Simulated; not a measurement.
# ThSe, r2SCAN: a self-consistent calculation at fixed positions

Program: an electronic-structure code (development build), plane waves with its own PAW datasets. The cell is a known structure type with other elements put in, at an estimated volume. It was generated, and needn't be a real material.

## Input

Lengths are in Å, energies in eV and positions fractional. Keys for the starting density, mixing and convergence are left out.

```yaml
crystal:
  lattice:
    - [0.0, 3.115616, 3.115616]
    - [3.115616, 0.0, 3.115616]
    - [3.115616, 3.115616, 0.0]
  atoms:
    - { symbol: Th, position: [0.0, 0.0, 0.0] }
    - { symbol: Se, position: [0.5, 0.5, 0.5] }
kpoints:
  mp_grid: { grid: [5, 5, 5], shift: [0.0, 0.0, 0.0] }
magnetization:
  spin_polarized: false
scf:
  occupations: { method: gaussian, width: 0.0248 }
  lower_state_search: "off"
hamiltonian:
  pseudopotentials: { kind: paw }
  xc: r2scan
basis:
  ecutwfc: 500
```

## Result

- Free energy: -18725.7713 eV per cell, -9362.8856 eV per atom (its zero depends on the PAW datasets)
- Energy extrapolated to zero smearing: -18725.7700 eV per cell
- Valence electrons: 28
- k-points at the start of the run: 10
- Spin: not polarised

Electrons near each atom are the smooth valence density's integral over a sphere (radii in Å: Th 1.40, Se 1.40). The spheres may overlap, only waves up to 11 Å⁻¹ are summed, and the values aren't ionic charges.

| Atom | Electrons |
|---|---|
| Th 1 | 8.47 |
| Se 2 | 15.16 |

Long-wave Fourier components of the smooth valence density, as its integral over the cell times exp(-iG·r), in electrons:

| h k l | d, Å | Re | Im |
|---|---|---|---|
| 0 0 1 | 3.598 | -6.94 | 0.00 |
| 0 1 0 | 3.598 | -6.94 | 0.00 |
| 1 0 0 | 3.598 | -6.94 | 0.00 |
| 1 1 1 | 3.598 | -6.94 | 0.00 |
| 0 1 1 | 3.116 | 15.2 | 0.00 |
| 1 0 1 | 3.116 | 15.2 | 0.00 |
| 1 1 0 | 3.116 | 15.2 | 0.00 |
| 0 1 -1 | 2.203 | 10.2 | 0.00 |
| 1 0 -1 | 2.203 | 10.2 | 0.00 |
| 1 1 2 | 2.203 | 10.2 | 0.00 |
| 1 -1 0 | 2.203 | 10.2 | 0.00 |
| 1 2 1 | 2.203 | 10.2 | 0.00 |
| 2 1 1 | 2.203 | 10.2 | 0.00 |
| 0 1 2 | 1.879 | -6.48 | 0.00 |

This state isn't known to be the ground state.
